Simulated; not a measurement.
# Cl8Na4Mn2, a composed functional: a self-consistent calculation at fixed positions

Program: an electronic-structure code (development build), plane waves with its own PAW datasets. The cell matches entry 2106200 of the Crystallography Open Database, at 1.021 times its volume per atom.

## Input

Lengths are in Å, energies in eV and positions fractional. Keys for the starting density, mixing and convergence are left out.

```yaml
crystal:
  lattice:
    - [6.97889301, 0.0, 0.0]
    - [0.0, 11.94367549, 0.0]
    - [0.0, 0.0, 3.88723334]
  atoms:
    - { symbol: Cl, position: [0.1215, 0.1952, 0.0] }
    - { symbol: Cl, position: [0.8785, 0.8048, 0.0] }
    - { symbol: Cl, position: [0.6215, 0.3048, 0.0] }
    - { symbol: Cl, position: [0.3785, 0.6952, 0.0] }
    - { symbol: Na, position: [0.4186, 0.1818, 0.5] }
    - { symbol: Na, position: [0.5814, 0.8182, 0.5] }
    - { symbol: Na, position: [0.9186, 0.3182, 0.5] }
    - { symbol: Na, position: [0.0814, 0.6818, 0.5] }
    - { symbol: Mn, position: [0.0, 0.0, 0.0] }
    - { symbol: Mn, position: [0.5, 0.5, 0.0] }
    - { symbol: Cl, position: [0.2399, 0.9551, 0.5] }
    - { symbol: Cl, position: [0.7601, 0.0449, 0.5] }
    - { symbol: Cl, position: [0.7399, 0.5449, 0.5] }
    - { symbol: Cl, position: [0.2601, 0.4551, 0.5] }
kpoints:
  mp_grid: { grid: [3, 2, 5], shift: [0.5, 0.5, 0.0] }
magnetization:
  spin_polarized: false
scf:
  occupations: { method: fermi_dirac }
  lower_state_search: "off"
hamiltonian:
  pseudopotentials: { kind: paw }
  xc:
    exchange: { pbe: { weight: 1.0, kappa: 1.116, mu: 0.2003 } }
    correlation: pbe
basis:
  ecutwfc: 420
```

## Result

- Free energy: -22362.8135 eV per cell, -1597.3438 eV per atom (its zero depends on the PAW datasets)
- Energy extrapolated to zero smearing: -22362.5515 eV per cell
- Valence electrons: 122
- k-points at the start of the run: 6
- Spin: not polarised

Electrons near each atom are the smooth valence density's integral over a sphere (radii in Å: Cl 1.28, Na 1.40, Mn 1.40). The spheres may overlap, only waves up to 11 Å⁻¹ are summed, and the values aren't ionic charges.

| Atom | Electrons |
|---|---|
| Cl 1 | 6.25 |
| Cl 2 | 6.25 |
| Cl 3 | 6.25 |
| Cl 4 | 6.25 |
| Na 5 | 8.21 |
| Na 6 | 8.21 |
| Na 7 | 8.21 |
| Na 8 | 8.21 |
| Mn 9 | 13.97 |
| Mn 10 | 13.97 |
| Cl 11 | 6.19 |
| Cl 12 | 6.19 |
| Cl 13 | 6.19 |
| Cl 14 | 6.19 |

Long-wave Fourier components of the smooth valence density, as its integral over the cell times exp(-iG·r), in electrons:

| h k l | d, Å | Re | Im |
|---|---|---|---|
| 1 1 0 | 6.026 | 22.5 | 0.00 |
| 1 -1 0 | 6.026 | 22.5 | 0.00 |
| 0 2 0 | 5.972 | 7.29 | 0.00 |
| 1 2 0 | 4.537 | -9.30 | 0.00 |
| 1 -2 0 | 4.537 | 9.30 | 0.00 |
| 0 0 1 | 3.887 | -5.53 | 0.00 |
| 2 0 0 | 3.489 | 20.8 | 0.00 |
| 1 3 0 | 3.458 | 35.8 | 0.00 |
| 1 -3 0 | 3.458 | 35.8 | 0.00 |
| 2 1 0 | 3.349 | 6.73 | 0.00 |
| 2 -1 0 | 3.349 | -6.73 | 0.00 |
| 1 1 1 | 3.267 | 34.6 | 0.00 |
| 1 1 -1 | 3.267 | 34.6 | 0.00 |
| 1 -1 1 | 3.267 | 34.6 | 0.00 |

This state isn't known to be the ground state.
